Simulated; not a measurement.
# O2Pd2, PBEsol: a self-consistent calculation at fixed positions

Program: an electronic-structure code (development build), plane waves with its own PAW datasets. The cell is strained, with displaced atoms. It was generated, and needn't be a real material.

## Input

Lengths are in Å, energies in eV and positions fractional. Keys for the starting density, mixing and convergence are left out.

```yaml
crystal:
  lattice:
    - [3.095964, -0.018913, 0.012273]
    - [-0.018913, 3.07212, -0.007641]
    - [0.021579, -0.013436, 5.400071]
  atoms:
    - { symbol: O, position: [0.017873, 0.984483, 0.241804] }
    - { symbol: O, position: [0.009162, 0.013494, 0.73522] }
    - { symbol: Pd, position: [0.495921, 0.999619, 0.993536] }
    - { symbol: Pd, position: [0.002766, 0.502767, 0.498361] }
kpoints:
  mp_grid: { grid: [6, 6, 4], shift: [0.0, 0.5, 0.5] }
magnetization:
  spin_polarized: false
scf:
  occupations: { method: fermi_dirac }
  lower_state_search: "off"
hamiltonian:
  pseudopotentials: { kind: paw }
  xc: pbesol
basis:
  ecutwfc: 420
```

## Result

- Free energy: -14931.7261 eV per cell, -3732.9315 eV per atom (its zero depends on the PAW datasets)
- Energy extrapolated to zero smearing: -14931.7061 eV per cell
- Valence electrons: 48
- k-points at the start of the run: 72
- Spin: not polarised

Electrons near each atom are the smooth valence density's integral over a sphere (radii in Å: O 0.95, Pd 1.40). The spheres may overlap, only waves up to 11 Å⁻¹ are summed, and the values aren't ionic charges.

| Atom | Electrons |
|---|---|
| O 1 | 5.62 |
| O 2 | 5.64 |
| Pd 3 | 17.43 |
| Pd 4 | 17.53 |

Long-wave Fourier components of the smooth valence density, as the integral over the cell of the density times exp(-iG·r), in electrons:

| h k l | d, Å | Re | Im |
|---|---|---|---|
| 0 0 1 | 5.400 | -0.23 | 0.45 |
| 1 0 0 | 3.096 | 8.67 | -1.26 |
| 0 1 0 | 3.072 | 8.63 | 0.29 |
| 0 0 2 | 2.700 | 13.2 | -0.09 |
| 1 0 1 | 2.695 | -21.4 | -0.63 |
| 1 0 -1 | 2.677 | -20.9 | 0.45 |
| 0 1 -1 | 2.676 | 20.1 | -0.63 |
| 0 1 1 | 2.664 | 21.4 | 0.42 |
| 1 -1 0 | 2.194 | -10.2 | -0.79 |
| 1 1 0 | 2.167 | -10.0 | -0.46 |
| 1 0 2 | 2.043 | -6.11 | -1.17 |
| 1 -1 1 | 2.039 | -0.82 | -0.39 |
| 0 1 -2 | 2.033 | -6.04 | 0.52 |
| 1 0 -2 | 2.027 | -5.96 | 1.50 |

This state isn't known to be the ground state.
